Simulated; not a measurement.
# Ta6SiGe11, r2SCAN: a self-consistent calculation at fixed positions

Program: an electronic-structure code (development build), plane waves with its own PAW datasets. The cell is a crystal's, with a point defect. It was generated, and needn't be a real material.

## Input

Lengths are in Å, energies in eV and positions fractional. Keys for the starting density, mixing and convergence are left out.

```yaml
crystal:
  lattice:
    - [7.483029, 4.331695, -0.007849]
    - [-2.507328, 4.354186, 0.013103]
    - [2.471687, 4.356953, 7.721124]
  atoms:
    - { symbol: Ta, position: [0.982732, 0.478415, 0.504497] }
    - { symbol: Ta, position: [0.526288, 0.981199, 0.463251] }
    - { symbol: Ta, position: [0.335091, 0.324906, 0.865813] }
    - { symbol: Ta, position: [0.832712, 0.902153, 0.843849] }
    - { symbol: Ta, position: [0.406524, 0.916933, 0.166572] }
    - { symbol: Ta, position: [0.914757, 0.42647, 0.171754] }
    - { symbol: Si, position: [0.36704, 0.525587, 0.47047] }
    - { symbol: Ge, position: [0.841575, 0.022226, 0.494711] }
    - { symbol: Ge, position: [0.491802, 0.809363, 0.803331] }
    - { symbol: Ge, position: [0.994042, 0.329171, 0.850411] }
    - { symbol: Ge, position: [0.256737, 0.398245, 0.13347] }
    - { symbol: Ge, position: [0.781606, 0.939936, 0.137805] }
    - { symbol: Ge, position: [0.216063, 0.031882, 0.456511] }
    - { symbol: Ge, position: [0.662983, 0.442622, 0.507308] }
    - { symbol: Ge, position: [0.170591, 0.815361, 0.821287] }
    - { symbol: Ge, position: [0.642155, 0.358113, 0.851293] }
    - { symbol: Ge, position: [0.099027, 0.905518, 0.127102] }
    - { symbol: Ge, position: [0.592171, 0.35878, 0.162103] }
kpoints:
  mp_grid: { grid: [3, 4, 3], shift: [0.5, 0.5, 0.0] }
magnetization:
  spin_polarized: false
scf:
  occupations: { method: gaussian, width: 0.0461 }
  lower_state_search: "off"
hamiltonian:
  pseudopotentials: { kind: paw }
  xc: r2scan
basis:
  ecutwfc: 500
```

## Result

- Free energy: -107631.8102 eV per cell, -5979.5450 eV per atom (its zero depends on the PAW datasets)
- Energy extrapolated to zero smearing: -107631.8039 eV per cell
- Valence electrons: 236
- k-points at the start of the run: 18
- Spin: not polarised

Electrons near each atom are the smooth valence density's integral over a sphere (radii in Å: Ta 1.40, Si 1.40, Ge 1.40). The spheres may overlap, only waves up to 11 Å⁻¹ are summed, and the values aren't ionic charges.

| Atom | Electrons |
|---|---|
| Ta 1 | 10.87 |
| Ta 2 | 11.07 |
| Ta 3 | 11.34 |
| Ta 4 | 11.00 |
| Ta 5 | 11.03 |
| Ta 6 | 10.99 |
| Si 7 | 3.16 |
| Ge 8 | 13.01 |
| Ge 9 | 13.02 |
| Ge 10 | 12.97 |
| Ge 11 | 13.18 |
| Ge 12 | 13.18 |
| Ge 13 | 12.93 |
| Ge 14 | 13.00 |
| Ge 15 | 12.90 |
| Ge 16 | 13.07 |
| Ge 17 | 13.04 |
| Ge 18 | 13.04 |

Long-wave Fourier components of the smooth valence density, as its integral over the cell times exp(-iG·r), in electrons:

| h k l | d, Å | Re | Im |
|---|---|---|---|
| 0 0 1 | 7.718 | 19.2 | -3.26 |
| 1 0 0 | 7.550 | 0.89 | 7.44 |
| 1 0 1 | 7.538 | 0.34 | -13.4 |
| 0 1 1 | 4.785 | -15.5 | -6.35 |
| 0 1 0 | 4.770 | 13.0 | -13.5 |
| 1 0 -1 | 4.425 | 3.00 | -10.7 |
| 1 0 2 | 4.418 | 12.1 | 4.58 |
| 1 1 1 | 4.348 | 13.7 | 24.6 |
| 1 -1 0 | 4.340 | -7.17 | -8.28 |
| 2 0 1 | 4.323 | 2.43 | 10.7 |
| 0 0 2 | 3.859 | 5.72 | 5.10 |
| 1 1 2 | 3.795 | 11.2 | 0.46 |
| 1 -1 -1 | 3.792 | 17.1 | 7.96 |
| 1 1 0 | 3.783 | 14.3 | -5.41 |

This state isn't known to be the ground state.
